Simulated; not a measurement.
# K4Ge2As3, PBE: a self-consistent calculation at fixed positions

Program: an electronic-structure code (development build), plane waves with its own PAW datasets. The cell is a crystal's, with a point defect. It was generated, and needn't be a real material.

## Input

Lengths are in Å, energies in eV and positions fractional. Keys for the starting density, mixing and convergence are left out.

```yaml
crystal:
  lattice:
    - [0.0207, -0.151436, 6.606398]
    - [6.836213, -3.571687, 3.405477]
    - [6.871268, 3.677135, -3.363457]
  atoms:
    - { symbol: K, position: [0.312868, 0.026987, 0.685213] }
    - { symbol: K, position: [0.653461, 0.986984, 0.306631] }
    - { symbol: K, position: [0.155162, 0.696233, 0.018489] }
    - { symbol: K, position: [0.842351, 0.30988, 0.984975] }
    - { symbol: Ge, position: [0.271781, 0.493611, 0.514058] }
    - { symbol: Ge, position: [0.746152, 0.499109, 0.514713] }
    - { symbol: As, position: [0.331456, 0.772632, 0.440422] }
    - { symbol: As, position: [0.161986, 0.434706, 0.770823] }
    - { symbol: As, position: [0.811414, 0.587592, 0.220224] }
kpoints:
  mp_grid: { grid: [4, 3, 3], shift: [0.5, 0.0, 0.5] }
magnetization:
  spin_polarized: false
scf:
  occupations: { method: fermi_dirac }
  lower_state_search: "off"
hamiltonian:
  pseudopotentials: { kind: paw }
  xc: pbe
basis:
  ecutwfc: 420
```

## Result

- Free energy: -29312.0053 eV per cell, -3256.8895 eV per atom (its zero depends on the PAW datasets)
- Energy extrapolated to zero smearing: -29311.9301 eV per cell
- Valence electrons: 109
- k-points at the start of the run: 18
- Spin: not polarised

Electrons near each atom are the smooth valence density's integral over a sphere (radii in Å: K 1.40, Ge 1.40, As 1.40). The spheres may overlap, only waves up to 11 Å⁻¹ are summed, and the values aren't ionic charges.

| Atom | Electrons |
|---|---|
| K 1 | 7.82 |
| K 2 | 7.82 |
| K 3 | 7.81 |
| K 4 | 7.83 |
| Ge 5 | 12.85 |
| Ge 6 | 12.96 |
| As 7 | 14.11 |
| As 8 | 14.07 |
| As 9 | 13.97 |

Long-wave Fourier components of the smooth valence density, as its integral over the cell times exp(-iG·r), in electrons:

| h k l | d, Å | Re | Im |
|---|---|---|---|
| 0 1 1 | 6.853 | 29.9 | -15.4 |
| 0 0 1 | 6.339 | -24.2 | -2.92 |
| 0 1 0 | 6.258 | -37.9 | 14.0 |
| 1 1 0 | 5.963 | -9.67 | -9.31 |
| 1 0 -1 | 5.932 | -9.23 | 6.93 |
| 1 1 -1 | 4.946 | 2.68 | 10.5 |
| 1 0 0 | 4.725 | 4.26 | -10.6 |
| 1 0 -2 | 4.022 | -9.47 | -3.42 |
| 1 2 0 | 3.999 | 10.4 | 7.04 |
| 1 1 1 | 3.918 | -9.32 | 3.57 |
| 0 1 2 | 3.868 | -16.6 | 12.5 |
| 1 -1 -1 | 3.862 | 8.96 | -6.40 |
| 0 2 1 | 3.813 | -37.7 | 4.15 |
| 1 2 1 | 3.769 | 3.21 | -9.71 |

This state isn't known to be the ground state.
